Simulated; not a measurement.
# Ni2Br6Cs2, r2SCAN: a self-consistent calculation at fixed positions

Program: an electronic-structure code (development build), plane waves with its own PAW datasets. The cell is a known structure type with other elements put in, at an estimated volume. It was generated, and needn't be a real material.

## Input

Lengths are in Å, energies in eV and positions fractional. Keys for the starting density, mixing and convergence are left out.

```yaml
crystal:
  lattice:
    - [0.0, 5.0856361, 5.0856361]
    - [5.0856361, 0.0, 5.0856361]
    - [5.0856361, 5.0856361, 0.0]
  atoms:
    - { symbol: Ni, position: [0.0, 0.0, 0.0], spin: 2.0 }
    - { symbol: Ni, position: [0.5, 0.5, 0.5], spin: 2.0 }
    - { symbol: Br, position: [0.75, 0.25, 0.25] }
    - { symbol: Br, position: [0.25, 0.75, 0.75] }
    - { symbol: Br, position: [0.25, 0.75, 0.25] }
    - { symbol: Br, position: [0.75, 0.25, 0.75] }
    - { symbol: Br, position: [0.25, 0.25, 0.75] }
    - { symbol: Br, position: [0.75, 0.75, 0.25] }
    - { symbol: Cs, position: [0.25, 0.25, 0.25] }
    - { symbol: Cs, position: [0.75, 0.75, 0.75] }
kpoints:
  mp_grid: { grid: [3, 3, 3], shift: [0.0, 0.0, 0.0] }
magnetization:
  spin_polarized: true
scf:
  occupations: { method: fermi_dirac }
hamiltonian:
  pseudopotentials: { kind: paw }
  xc: r2scan
basis:
  ecutwfc: 500
```

## Result

- Free energy: -39831.2950 eV per cell, -3983.1295 eV per atom (its zero depends on the PAW datasets)
- Energy extrapolated to zero smearing: -39831.2943 eV per cell
- Valence electrons: 96
- k-points at the start of the run: 14 (the crystal's symmetry wasn't imposed)
- Spin: collinear
- Total spin moment of the cell: about 0.0 μB

Electrons near each atom are the smooth valence density's integral over a sphere (radii in Å: Ni 1.38, Br 1.40, Cs 1.40). The spheres may overlap, only waves up to 11 Å⁻¹ are summed, and the values aren't ionic charges. The spin moments are the program's own, from other spheres that don't overlap.

| Atom | Electrons | Spin moment, μB |
|---|---|---|
| Ni 1 | 17.15 | -1.43 |
| Ni 2 | 17.15 | 1.43 |
| Br 3 | 6.17 | 0.00 |
| Br 4 | 6.17 | 0.00 |
| Br 5 | 6.17 | 0.00 |
| Br 6 | 6.17 | 0.00 |
| Br 7 | 6.17 | 0.00 |
| Br 8 | 6.17 | 0.00 |
| Cs 9 | 6.72 | 0.00 |
| Cs 10 | 6.72 | 0.00 |

Long-wave Fourier components of the smooth valence density, as the integral over the cell of the density times exp(-iG·r), in electrons:

| h k l | d, Å | Re | Im |
|---|---|---|---|
| 0 1 1 | 5.086 | 30.4 | 0.00 |
| 1 0 1 | 5.086 | 30.4 | 0.00 |
| 1 1 0 | 5.086 | 30.4 | 0.00 |
| 0 1 -1 | 3.596 | 29.3 | 0.00 |
| 1 0 -1 | 3.596 | 29.3 | 0.00 |
| 1 1 2 | 3.596 | 29.3 | 0.00 |
| 1 2 1 | 3.596 | 29.3 | 0.00 |
| 1 -1 0 | 3.596 | 29.3 | 0.00 |
| 2 1 1 | 3.596 | 29.3 | 0.00 |
| 0 0 2 | 2.936 | 4.37 | 0.00 |
| 0 2 0 | 2.936 | 4.37 | 0.00 |
| 2 0 0 | 2.936 | 4.37 | 0.00 |
| 2 2 2 | 2.936 | 4.37 | 0.00 |
| 0 2 2 | 2.543 | 40.4 | 0.00 |

This state isn't known to be the ground state.
